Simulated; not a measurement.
# Ir10Y2, a composed functional: a self-consistent calculation at fixed positions

Program: an electronic-structure code (development build), plane waves with its own PAW datasets. The cell is disordered. It was generated, and needn't be a real material.

## Input

Lengths are in Å, energies in eV and positions fractional. Keys for the starting density, mixing and convergence are left out.

```yaml
crystal:
  lattice:
    - [5.849103, -0.888506, 1.172494]
    - [0.204458, 6.246305, -0.569754]
    - [-0.315301, -0.190945, 5.548751]
  atoms:
    - { symbol: Ir, position: [0.986045, 0.489661, 0.451756] }
    - { symbol: Ir, position: [0.038543, 0.192318, 0.723339] }
    - { symbol: Ir, position: [0.952513, 0.588635, 0.922497] }
    - { symbol: Ir, position: [0.495623, 0.635226, 0.353784] }
    - { symbol: Ir, position: [0.254833, 0.296026, 0.142735] }
    - { symbol: Ir, position: [0.540264, 0.036872, 0.457103] }
    - { symbol: Ir, position: [0.194788, 0.825828, 0.639015] }
    - { symbol: Ir, position: [0.705694, 0.323094, 0.171261] }
    - { symbol: Ir, position: [0.707554, 0.963912, 0.918646] }
    - { symbol: Ir, position: [0.332125, 0.75654, 0.018175] }
    - { symbol: "Y", position: [0.551204, 0.427439, 0.746385] }
    - { symbol: "Y", position: [0.968453, 0.937639, 0.284604] }
kpoints:
  mp_grid: { grid: [3, 3, 4], shift: [0.0, 0.5, 0.5] }
magnetization:
  spin_polarized: false
scf:
  occupations: { method: fermi_dirac }
  lower_state_search: "off"
hamiltonian:
  pseudopotentials: { kind: paw }
  xc:
    exchange: { pbe: { weight: 1.0, kappa: 1.029, mu: 0.1199 } }
    correlation: lda
basis:
  ecutwfc: 420
```

## Result

- Free energy: -126351.5866 eV per cell, -10529.2989 eV per atom (its zero depends on the PAW datasets)
- Energy extrapolated to zero smearing: -126351.3446 eV per cell
- Valence electrons: 192
- k-points at the start of the run: 18
- Spin: not polarised

Electrons near each atom are the smooth valence density's integral over a sphere (radii in Å: Ir 1.40, Y 1.40). The spheres may overlap, only waves up to 11 Å⁻¹ are summed, and the values aren't ionic charges.

| Atom | Electrons |
|---|---|
| Ir 1 | 16.24 |
| Ir 2 | 16.08 |
| Ir 3 | 16.35 |
| Ir 4 | 16.28 |
| Ir 5 | 16.02 |
| Ir 6 | 16.16 |
| Ir 7 | 16.43 |
| Ir 8 | 16.38 |
| Ir 9 | 16.08 |
| Ir 10 | 16.33 |
| Y 11 | 9.22 |
| Y 12 | 9.28 |

Long-wave Fourier components of the smooth valence density, as its integral over the cell times exp(-iG·r), in electrons:

| h k l | d, Å | Re | Im |
|---|---|---|---|
| 0 1 0 | 6.183 | -6.14 | 4.02 |
| 1 0 0 | 5.928 | 3.68 | -3.09 |
| 0 0 1 | 5.470 | 5.35 | -5.90 |
| 1 -1 0 | 4.552 | -24.5 | 8.35 |
| 0 1 -1 | 4.340 | 3.47 | -11.9 |
| 1 0 1 | 4.307 | 4.99 | 24.5 |
| 1 1 0 | 4.049 | 4.82 | -5.12 |
| 0 1 1 | 3.890 | -10.5 | 11.6 |
| 1 -1 1 | 3.857 | 8.22 | 0.26 |
| 1 0 -1 | 3.783 | -2.79 | -14.2 |
| 1 1 1 | 3.281 | 3.73 | 10.4 |
| 1 1 -1 | 3.229 | -2.23 | 8.99 |
| 1 -1 -1 | 3.225 | 3.66 | 8.18 |
| 0 2 0 | 3.091 | 0.48 | 6.12 |

This state isn't known to be the ground state.
